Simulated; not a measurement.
# Cu4BaAs2, r2SCAN: a self-consistent calculation at fixed positions

Program: an electronic-structure code (development build), plane waves with its own PAW datasets. The cell is strained, with displaced atoms. It was generated, and needn't be a real material.

## Input

Lengths are in Å, energies in eV and positions fractional. Keys for the starting density, mixing and convergence are left out.

```yaml
crystal:
  lattice:
    - [1.997166, 3.551328, 0.077943]
    - [-2.063989, 3.589908, 0.067843]
    - [0.041736, -2.218229, 7.866169]
  atoms:
    - { symbol: Cu, position: [0.164497, 0.161084, 0.443081] }
    - { symbol: Cu, position: [0.853364, 0.881266, 0.587596] }
    - { symbol: Cu, position: [0.442664, 0.429874, 0.327437] }
    - { symbol: Cu, position: [0.50664, 0.555918, 0.680865] }
    - { symbol: Ba, position: [0.993498, 0.986191, 0.995009] }
    - { symbol: As, position: [0.207799, 0.268673, 0.732152] }
    - { symbol: As, position: [0.749634, 0.741535, 0.266519] }
kpoints:
  mp_grid: { grid: [5, 5, 3], shift: [0.5, 0.5, 0.0] }
magnetization:
  spin_polarized: false
scf:
  occupations: { method: fermi_dirac, width: 0.1349 }
  lower_state_search: "off"
hamiltonian:
  pseudopotentials: { kind: paw }
  xc: r2scan
basis:
  ecutwfc: 500
```

## Result

- Free energy: -42220.7739 eV per cell, -6031.5391 eV per atom (its zero depends on the PAW datasets)
- Energy extrapolated to zero smearing: -42220.7303 eV per cell
- Valence electrons: 116
- k-points at the start of the run: 38
- Spin: not polarised

Electrons near each atom are the smooth valence density's integral over a sphere (radii in Å: Cu 1.40, Ba 1.40, As 1.40). The spheres may overlap, only waves up to 11 Å⁻¹ are summed, and the values aren't ionic charges.

| Atom | Electrons |
|---|---|
| Cu 1 | 18.84 |
| Cu 2 | 18.82 |
| Cu 3 | 18.82 |
| Cu 4 | 18.96 |
| Ba 5 | 7.52 |
| As 6 | 14.55 |
| As 7 | 14.35 |

Long-wave Fourier components of the smooth valence density, as its integral over the cell times exp(-iG·r), in electrons:

| h k l | d, Å | Re | Im |
|---|---|---|---|
| 0 0 1 | 7.910 | -43.4 | 3.80 |
| 0 0 2 | 3.955 | -17.9 | -2.65 |
| 0 1 0 | 3.527 | -6.48 | -3.47 |
| 1 1 -1 | 3.507 | 0.26 | -7.58 |
| 1 0 0 | 3.476 | -5.44 | -5.23 |
| 1 1 0 | 3.456 | -1.09 | 5.18 |
| 0 1 -1 | 3.394 | -1.27 | 2.91 |
| 1 0 -1 | 3.335 | -3.11 | 0.53 |
| 0 1 1 | 3.073 | -0.20 | 6.02 |
| 1 0 1 | 3.048 | 5.52 | 7.90 |
| 1 1 -2 | 3.004 | -5.44 | 1.59 |
| 1 1 1 | 2.910 | 5.35 | 2.86 |
| 0 1 -2 | 2.826 | 9.72 | 0.18 |
| 1 0 -2 | 2.784 | 7.79 | 1.52 |

This state isn't known to be the ground state.
